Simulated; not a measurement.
# K, PBE: a self-consistent calculation at fixed positions

Program: an electronic-structure code (development build), plane waves with its own PAW datasets. The system is an isolated atom, molecule or cluster in a periodic box.

## Input

Lengths are in Å, energies in eV and positions fractional. Keys for the starting density, mixing and convergence are left out.

```yaml
crystal:
  lattice:
    - [5.40965, 0.0, 0.0]
    - [0.0, 9.640955, 0.0]
    - [0.0, 0.0, 7.234435]
  atoms:
    - { symbol: K, position: [0.056526, 0.394642, 0.198122] }
kpoints:
  mp_grid: { grid: [1, 1, 1], shift: [0.0, 0.0, 0.0] }
magnetization:
  spin_polarized: false
scf:
  occupations: { method: fermi_dirac }
  lower_state_search: "off"
hamiltonian:
  pseudopotentials: { kind: paw }
  xc: pbe
basis:
  ecutwfc: 420
```

## Result

- Free energy: -1537.6280 eV per cell, -1537.6280 eV per atom (its zero depends on the PAW datasets)
- Energy extrapolated to zero smearing: -1537.5587 eV per cell
- Valence electrons: 9
- k-points at the start of the run: 1
- Spin: not polarised

Electrons near each atom are the smooth valence density's integral over a sphere (radii in Å: K 1.40). The spheres may overlap, only waves up to 11 Å⁻¹ are summed, and the values aren't ionic charges.

| Atom | Electrons |
|---|---|
| K 1 | 7.78 |

Long-wave Fourier components of the smooth valence density, as its integral over the cell times exp(-iG·r), in electrons:

| h k l | d, Å | Re | Im |
|---|---|---|---|
| 0 1 0 | 9.641 | -6.49 | -5.06 |
| 0 0 1 | 7.234 | 2.45 | -7.26 |
| 0 1 1 | 5.787 | -6.03 | 3.98 |
| 0 1 -1 | 5.787 | 2.38 | -6.82 |
| 1 0 0 | 5.410 | 6.49 | -2.41 |
| 0 2 0 | 4.821 | 1.67 | 6.62 |
| 1 1 0 | 4.718 | -6.30 | -2.00 |
| 1 -1 0 | 4.718 | -3.48 | 5.63 |
| 1 0 1 | 4.332 | -0.19 | -6.37 |
| 1 0 -1 | 4.332 | 4.02 | 4.96 |
| 0 2 1 | 4.011 | 6.20 | 0.49 |
| 0 2 -1 | 4.011 | -5.23 | 3.37 |
| 1 1 1 | 3.952 | -3.61 | 4.92 |
| 1 1 -1 | 3.952 | -0.12 | -6.11 |

This state isn't known to be the ground state.
